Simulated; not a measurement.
# LuO6RuSr2, r2SCAN with spin-orbit coupling: a self-consistent calculation at fixed positions

Program: an electronic-structure code (development build), plane waves with its own PAW datasets. The cell is a known structure type with other elements put in, at an estimated volume. It was generated, and needn't be a real material.

## Input

Lengths are in Å, energies in eV and positions fractional. Keys for the starting density, mixing and convergence are left out.

```yaml
crystal:
  lattice:
    - [0.0, 3.989567, 3.989567]
    - [3.989567, 0.0, 3.989567]
    - [3.989567, 3.989567, 0.0]
  atoms:
    - { symbol: Lu, position: [0.0, 0.0, 0.0] }
    - { symbol: O, position: [0.7369, 0.2631, 0.2631] }
    - { symbol: O, position: [0.2631, 0.7369, 0.2631] }
    - { symbol: O, position: [0.2631, 0.7369, 0.7369] }
    - { symbol: O, position: [0.7369, 0.2631, 0.7369] }
    - { symbol: O, position: [0.2631, 0.2631, 0.7369] }
    - { symbol: O, position: [0.7369, 0.7369, 0.2631] }
    - { symbol: Ru, position: [0.5, 0.5, 0.5] }
    - { symbol: Sr, position: [0.25, 0.25, 0.25] }
    - { symbol: Sr, position: [0.75, 0.75, 0.75] }
kpoints:
  mp_grid: { grid: [4, 4, 4], shift: [0.0, 0.0, 0.0] }
magnetization:
  noncollinear: true
  spin_orbit: true
scf:
  occupations: { method: fermi_dirac, width: 0.0146 }
hamiltonian:
  pseudopotentials: { kind: paw_fr }
  xc: r2scan
basis:
  ecutwfc: 500
```

## Result

- Free energy: -31126.5076 eV per cell, -3112.6508 eV per atom (its zero depends on the PAW datasets)
- Energy extrapolated to zero smearing: -31126.5041 eV per cell
- Valence electrons: 97
- k-points at the start of the run: 8
- Spin: spinor wavefunctions, with every site's spin moment under 0.01 μB

Electrons near each atom are the smooth valence density's integral over a sphere (radii in Å: Lu 1.40, O 0.95, Ru 1.40, Sr 1.40). The spheres may overlap, only waves up to 11 Å⁻¹ are summed, and the values aren't ionic charges.

| Atom | Electrons |
|---|---|
| Lu 1 | 23.63 |
| O 2 | 5.80 |
| O 3 | 5.80 |
| O 4 | 5.80 |
| O 5 | 5.80 |
| O 6 | 5.80 |
| O 7 | 5.80 |
| Ru 8 | 16.52 |
| Sr 9 | 8.01 |
| Sr 10 | 8.01 |

Long-wave Fourier components of the smooth valence density, as the integral over the cell of the density times exp(-iG·r), in electrons:

| h k l | d, Å | Re | Im |
|---|---|---|---|
| 0 1 0 | 4.607 | 5.74 | 0.00 |
| 1 0 0 | 4.607 | 5.74 | 0.00 |
| 0 0 1 | 4.607 | 5.74 | 0.00 |
| 1 1 1 | 4.607 | 5.74 | 0.00 |
| 1 1 0 | 3.990 | 29.6 | 0.00 |
| 0 1 1 | 3.990 | 29.6 | 0.00 |
| 1 0 1 | 3.990 | 29.6 | 0.00 |
| 1 -1 0 | 2.821 | 25.6 | 0.00 |
| 0 1 -1 | 2.821 | 25.6 | 0.00 |
| 1 0 -1 | 2.821 | 25.6 | 0.00 |
| 1 2 1 | 2.821 | 25.6 | 0.00 |
| 2 1 1 | 2.821 | 25.6 | 0.00 |
| 1 1 2 | 2.821 | 25.6 | 0.00 |
| 0 2 1 | 2.406 | 8.00 | 0.00 |

A later search on this cell and these settings reached a state 72 meV per atom lower, so the state above isn't the ground state.
